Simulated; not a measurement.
# I6AuRb2, PBE: a self-consistent calculation at fixed positions

Program: an electronic-structure code (development build), plane waves with its own PAW datasets. The cell is a known structure type with other elements put in, then strained and with its atoms displaced. It was generated, and needn't be a real material.

## Input

Lengths are in Å, energies in eV and positions fractional. Keys for the starting density, mixing and convergence are left out.

```yaml
crystal:
  lattice:
    - [0.031599, 5.609551, 5.566495]
    - [5.652426, -0.022052, 5.620146]
    - [5.607682, 5.618457, 0.022692]
  atoms:
    - { symbol: I, position: [0.724023, 0.244114, 0.238805] }
    - { symbol: I, position: [0.224128, 0.738942, 0.296544] }
    - { symbol: I, position: [0.279974, 0.752575, 0.709663] }
    - { symbol: I, position: [0.714475, 0.264388, 0.808134] }
    - { symbol: I, position: [0.292392, 0.269565, 0.699001] }
    - { symbol: I, position: [0.801342, 0.7934, 0.189137] }
    - { symbol: Au, position: [0.994678, 0.049568, 0.964821] }
    - { symbol: Rb, position: [0.279136, 0.281374, 0.209028] }
    - { symbol: Rb, position: [0.767619, 0.707156, 0.721466] }
kpoints:
  mp_grid: { grid: [3, 3, 3], shift: [0.5, 0.0, 0.0] }
magnetization:
  spin_polarized: false
scf:
  occupations: { method: fermi_dirac }
  lower_state_search: "off"
hamiltonian:
  pseudopotentials: { kind: paw }
  xc: pbe
basis:
  ecutwfc: 420
```

## Result

- Free energy: -64765.4882 eV per cell, -7196.1654 eV per atom (its zero depends on the PAW datasets)
- Energy extrapolated to zero smearing: -64765.4155 eV per cell
- Valence electrons: 139
- k-points at the start of the run: 14
- Spin: not polarised

Electrons near each atom are the smooth valence density's integral over a sphere (radii in Å: I 1.40, Au 1.40, Rb 1.40). The spheres may overlap, only waves up to 11 Å⁻¹ are summed, and the values aren't ionic charges.

| Atom | Electrons |
|---|---|
| I 1 | 15.11 |
| I 2 | 15.05 |
| I 3 | 15.04 |
| I 4 | 15.19 |
| I 5 | 15.05 |
| I 6 | 15.16 |
| Au 7 | 17.93 |
| Rb 8 | 7.46 |
| Rb 9 | 7.46 |

Long-wave Fourier components of the smooth valence density, as its integral over the cell times exp(-iG·r), in electrons:

| h k l | d, Å | Re | Im |
|---|---|---|---|
| 0 1 0 | 6.521 | 13.3 | -5.60 |
| 1 1 1 | 6.487 | 28.1 | -0.77 |
| 0 0 1 | 6.452 | 16.2 | 3.32 |
| 1 0 0 | 6.438 | 11.0 | 0.21 |
| 1 0 1 | 5.625 | 30.6 | 12.9 |
| 0 1 1 | 5.614 | 30.2 | -14.9 |
| 1 1 0 | 5.582 | 33.7 | 15.6 |
| 1 2 1 | 3.985 | -0.29 | -3.50 |
| 1 -1 0 | 3.978 | -0.17 | -4.01 |
| 0 1 -1 | 3.973 | 2.29 | -7.73 |
| 1 1 2 | 3.969 | 2.90 | 14.4 |
| 2 1 1 | 3.951 | 1.11 | 11.8 |
| 1 0 -1 | 3.931 | 2.16 | 24.5 |
| 0 2 1 | 3.401 | 15.1 | -2.39 |

This state isn't known to be the ground state.
